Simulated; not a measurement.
# YSi2Au2, r2SCAN: a self-consistent calculation at fixed positions

Program: an electronic-structure code (development build), plane waves with its own PAW datasets. The cell is a known structure type with other elements put in, then strained and with its atoms displaced. It was generated, and needn't be a real material.

## Input

Lengths are in Å, energies in eV and positions fractional. Keys for the starting density, mixing and convergence are left out.

```yaml
crystal:
  lattice:
    - [-0.024235, 4.309636, -0.113028]
    - [4.257428, -0.024235, -0.011902]
    - [2.131241, 2.281777, -5.304788]
  atoms:
    - { symbol: "Y", position: [0.986529, 0.016082, 0.997784] }
    - { symbol: Si, position: [0.365443, 0.358136, 0.258751] }
    - { symbol: Si, position: [0.631097, 0.650654, 0.760246] }
    - { symbol: Au, position: [0.768521, 0.254702, 0.484995] }
    - { symbol: Au, position: [0.23469, 0.729125, 0.512842] }
kpoints:
  mp_grid: { grid: [5, 5, 4], shift: [0.0, 0.5, 0.0] }
magnetization:
  spin_polarized: false
scf:
  occupations: { method: fermi_dirac }
  lower_state_search: "off"
hamiltonian:
  pseudopotentials: { kind: paw }
  xc: r2scan
basis:
  ecutwfc: 500
```

## Result

- Free energy: -31467.3039 eV per cell, -6293.4608 eV per atom (its zero depends on the PAW datasets)
- Energy extrapolated to zero smearing: -31467.2838 eV per cell
- Valence electrons: 57
- k-points at the start of the run: 51
- Spin: not polarised

Electrons near each atom are the smooth valence density's integral over a sphere (radii in Å: Y 1.40, Si 1.40, Au 1.40). The spheres may overlap, only waves up to 11 Å⁻¹ are summed, and the values aren't ionic charges.

| Atom | Electrons |
|---|---|
| Y 1 | 8.71 |
| Si 2 | 3.61 |
| Si 3 | 3.51 |
| Au 4 | 18.14 |
| Au 5 | 18.13 |

Long-wave Fourier components of the smooth valence density, as its integral over the cell times exp(-iG·r), in electrons:

| h k l | d, Å | Re | Im |
|---|---|---|---|
| 0 0 1 | 5.237 | -23.7 | -0.10 |
| 1 0 1 | 4.058 | 3.36 | 0.84 |
| 0 1 1 | 3.952 | 3.46 | -0.35 |
| 0 1 0 | 3.936 | 2.10 | -0.74 |
| 1 0 0 | 3.910 | 7.14 | 0.52 |
| 1 -1 0 | 3.045 | -16.4 | 2.53 |
| 1 1 1 | 3.010 | -16.2 | -1.30 |
| 1 0 2 | 2.784 | 4.27 | 0.42 |
| 0 1 2 | 2.708 | 7.40 | -0.32 |
| 0 1 -1 | 2.692 | 9.14 | -0.32 |
| 1 -1 1 | 2.671 | 25.1 | -0.25 |
| 1 1 2 | 2.657 | 25.5 | 1.15 |
| 1 0 -1 | 2.644 | 1.30 | 0.45 |
| 0 0 2 | 2.618 | 23.1 | 0.58 |

This state isn't known to be the ground state.
